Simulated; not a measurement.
# RuBr6Cs2, r2SCAN: a self-consistent calculation at fixed positions

Program: an electronic-structure code (development build), plane waves with its own PAW datasets. The cell is a known structure type with other elements put in, at an estimated volume. It was generated, and needn't be a real material.

## Input

Lengths are in Å, energies in eV and positions fractional. Keys for the starting density, mixing and convergence are left out.

```yaml
crystal:
  lattice:
    - [0.0, 5.326099, 5.326099]
    - [5.326099, 0.0, 5.326099]
    - [5.326099, 5.326099, 0.0]
  atoms:
    - { symbol: Ru, position: [0.0, 0.0, 0.0] }
    - { symbol: Br, position: [0.76322, 0.23678, 0.23678] }
    - { symbol: Br, position: [0.23678, 0.76322, 0.23678] }
    - { symbol: Br, position: [0.23678, 0.76322, 0.76322] }
    - { symbol: Br, position: [0.76322, 0.23678, 0.76322] }
    - { symbol: Br, position: [0.23678, 0.23678, 0.76322] }
    - { symbol: Br, position: [0.76322, 0.76322, 0.23678] }
    - { symbol: Cs, position: [0.25, 0.25, 0.25] }
    - { symbol: Cs, position: [0.75, 0.75, 0.75] }
kpoints:
  mp_grid: { grid: [3, 3, 3], shift: [0.0, 0.0, 0.0] }
magnetization:
  spin_polarized: false
scf:
  occupations: { method: fermi_dirac, width: 0.0465 }
  lower_state_search: "off"
hamiltonian:
  pseudopotentials: { kind: paw }
  xc: r2scan
basis:
  ecutwfc: 500
```

## Result

- Free energy: -34030.0617 eV per cell, -3781.1180 eV per atom (its zero depends on the PAW datasets)
- Energy extrapolated to zero smearing: -34030.0090 eV per cell
- Valence electrons: 76
- k-points at the start of the run: 4
- Spin: not polarised

Electrons near each atom are the smooth valence density's integral over a sphere (radii in Å: Ru 1.40, Br 1.40, Cs 1.40). The spheres may overlap, only waves up to 11 Å⁻¹ are summed, and the values aren't ionic charges.

| Atom | Electrons |
|---|---|
| Ru 1 | 14.91 |
| Br 2 | 6.08 |
| Br 3 | 6.08 |
| Br 4 | 6.08 |
| Br 5 | 6.08 |
| Br 6 | 6.08 |
| Br 7 | 6.08 |
| Cs 8 | 6.68 |
| Cs 9 | 6.68 |

Long-wave Fourier components of the smooth valence density, as its integral over the cell times exp(-iG·r), in electrons:

| h k l | d, Å | Re | Im |
|---|---|---|---|
| 0 0 1 | 6.150 | 16.7 | 0.00 |
| 0 1 0 | 6.150 | 16.7 | 0.00 |
| 1 0 0 | 6.150 | 16.7 | 0.00 |
| 1 1 1 | 6.150 | 16.7 | 0.00 |
| 0 1 1 | 5.326 | 11.9 | 0.00 |
| 1 0 1 | 5.326 | 11.9 | 0.00 |
| 1 1 0 | 5.326 | 11.9 | 0.00 |
| 0 1 -1 | 3.766 | 12.0 | 0.00 |
| 1 0 -1 | 3.766 | 12.0 | 0.00 |
| 1 1 2 | 3.766 | 12.0 | 0.00 |
| 1 -1 0 | 3.766 | 12.0 | 0.00 |
| 1 2 1 | 3.766 | 12.0 | 0.00 |
| 2 1 1 | 3.766 | 12.0 | 0.00 |
| 0 1 2 | 3.212 | 9.56 | 0.00 |

This state isn't known to be the ground state.
